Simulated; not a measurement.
# O4I2Zn2Ba2, BLYP: a self-consistent calculation at fixed positions

Program: an electronic-structure code (development build), plane waves with its own PAW datasets. The cell is a known structure type with other elements put in, at an estimated volume. It was generated, and needn't be a real material.

## Input

Lengths are in Å, energies in eV and positions fractional. Keys for the starting density, mixing and convergence are left out.

```yaml
crystal:
  lattice:
    - [5.8015, 0.0, 0.0]
    - [2.90075, -6.724109, 0.0]
    - [0.0, 0.0, -5.582836]
  atoms:
    - { symbol: O, position: [0.251, 0.0, 0.0] }
    - { symbol: O, position: [0.749, 0.0, 0.5] }
    - { symbol: O, position: [0.749, 0.0, 0.0] }
    - { symbol: O, position: [0.251, 0.0, 0.5] }
    - { symbol: I, position: [0.748, 0.504, 0.75] }
    - { symbol: I, position: [0.252, 0.496, 0.25] }
    - { symbol: Zn, position: [0.0689, 0.8622, 0.75] }
    - { symbol: Zn, position: [0.9311, 0.1378, 0.25] }
    - { symbol: Ba, position: [0.3971, 0.2058, 0.75] }
    - { symbol: Ba, position: [0.6029, 0.7942, 0.25] }
kpoints:
  mp_grid: { grid: [4, 3, 3], shift: [0.5, 0.5, 0.5] }
magnetization:
  spin_polarized: false
scf:
  occupations: { method: fermi_dirac }
  lower_state_search: "off"
hamiltonian:
  pseudopotentials: { kind: paw }
  xc: blyp
basis:
  ecutwfc: 420
```

## Result

- Free energy: -35934.8263 eV per cell, -3593.4826 eV per atom (its zero depends on the PAW datasets)
- Energy extrapolated to zero smearing: -35934.6665 eV per cell
- Valence electrons: 102
- k-points at the start of the run: 12
- Spin: not polarised

Electrons near each atom are the smooth valence density's integral over a sphere (radii in Å: O 0.95, I 1.40, Zn 1.40, Ba 1.40). The spheres may overlap, only waves up to 11 Å⁻¹ are summed, and the values aren't ionic charges.

| Atom | Electrons |
|---|---|
| O 1 | 5.54 |
| O 2 | 5.54 |
| O 3 | 5.54 |
| O 4 | 5.54 |
| I 5 | 15.17 |
| I 6 | 15.17 |
| Zn 7 | 10.89 |
| Zn 8 | 10.89 |
| Ba 9 | 7.54 |
| Ba 10 | 7.54 |

Long-wave Fourier components of the smooth valence density, as its integral over the cell times exp(-iG·r), in electrons:

| h k l | d, Å | Re | Im |
|---|---|---|---|
| 0 1 0 | 6.724 | 11.3 | 0.00 |
| 1 0 0 | 5.327 | 7.40 | 0.00 |
| 1 1 0 | 5.327 | 7.40 | 0.00 |
| 0 1 1 | 4.295 | -4.37 | 0.00 |
| 0 1 -1 | 4.295 | 4.37 | 0.00 |
| 1 0 1 | 3.854 | -10.5 | 0.00 |
| 1 0 -1 | 3.854 | 10.5 | 0.00 |
| 1 1 1 | 3.854 | 10.5 | 0.00 |
| 1 1 -1 | 3.854 | -10.5 | 0.00 |
| 1 2 0 | 3.547 | 9.06 | 0.00 |
| 1 -1 0 | 3.547 | 9.06 | 0.00 |
| 0 2 0 | 3.362 | 31.4 | 0.00 |
| 1 2 1 | 2.994 | -42.8 | 0.00 |
| 1 2 -1 | 2.994 | 42.8 | 0.00 |

This state isn't known to be the ground state.
